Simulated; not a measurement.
# Sn2RuNa6, a composed functional: a self-consistent calculation at fixed positions

Program: an electronic-structure code (development build), plane waves with its own PAW datasets. The cell is a known structure type with other elements put in, at an estimated volume. It was generated, and needn't be a real material.

## Input

Lengths are in Å, energies in eV and positions fractional. Keys for the starting density, mixing and convergence are left out.

```yaml
crystal:
  lattice:
    - [0.0, 5.397566, 0.0]
    - [4.968782, -2.698783, 0.0]
    - [1.289714, 0.0, -9.096121]
  atoms:
    - { symbol: Sn, position: [0.14474, 0.28948, 0.75097] }
    - { symbol: Sn, position: [0.85526, 0.71052, 0.24903] }
    - { symbol: Ru, position: [0.0, 0.0, 0.0] }
    - { symbol: Na, position: [0.4703, 0.9406, 0.7247] }
    - { symbol: Na, position: [0.5297, 0.0594, 0.2753] }
    - { symbol: Na, position: [0.2926, 0.5852, 0.0705] }
    - { symbol: Na, position: [0.7074, 0.4148, 0.9295] }
    - { symbol: Na, position: [0.1736, 0.3472, 0.4092] }
    - { symbol: Na, position: [0.8264, 0.6528, 0.5908] }
kpoints:
  mp_grid: { grid: [4, 4, 2], shift: [0.0, 0.5, 0.5] }
magnetization:
  spin_polarized: false
scf:
  occupations: { method: fermi_dirac }
  lower_state_search: "off"
hamiltonian:
  pseudopotentials: { kind: paw }
  xc: { exchange: r2scan, correlation: pbe }
basis:
  ecutwfc: 500
```

## Result

- Free energy: -26897.4594 eV per cell, -2988.6066 eV per atom (its zero depends on the PAW datasets)
- Energy extrapolated to zero smearing: -26897.3825 eV per cell
- Valence electrons: 98
- k-points at the start of the run: 10
- Spin: not polarised

Electrons near each atom are the smooth valence density's integral over a sphere (radii in Å: Sn 1.40, Ru 1.40, Na 1.40). The spheres may overlap, only waves up to 11 Å⁻¹ are summed, and the values aren't ionic charges.

| Atom | Electrons |
|---|---|
| Sn 1 | 12.33 |
| Sn 2 | 12.33 |
| Ru 3 | 14.94 |
| Na 4 | 8.24 |
| Na 5 | 8.24 |
| Na 6 | 8.28 |
| Na 7 | 8.28 |
| Na 8 | 8.23 |
| Na 9 | 8.23 |

Long-wave Fourier components of the smooth valence density, as its integral over the cell times exp(-iG·r), in electrons:

| h k l | d, Å | Re | Im |
|---|---|---|---|
| 0 0 1 | 9.096 | 13.8 | 0.00 |
| 0 1 0 | 4.920 | -0.21 | 0.00 |
| 1 0 0 | 4.732 | 14.6 | 0.00 |
| 1 -1 0 | 4.732 | 14.6 | 0.00 |
| 0 1 1 | 4.606 | 18.5 | 0.00 |
| 0 0 2 | 4.548 | -7.33 | 0.00 |
| 1 0 1 | 4.319 | 11.5 | 0.00 |
| 1 -1 -1 | 4.319 | 11.5 | 0.00 |
| 0 1 -1 | 4.093 | -5.55 | 0.00 |
| 1 0 -1 | 4.087 | -0.58 | 0.00 |
| 1 -1 1 | 4.087 | -0.58 | 0.00 |
| 0 1 2 | 3.601 | 9.93 | 0.00 |
| 1 0 2 | 3.396 | 13.0 | 0.00 |
| 1 -1 -2 | 3.396 | 13.0 | 0.00 |

This state isn't known to be the ground state.
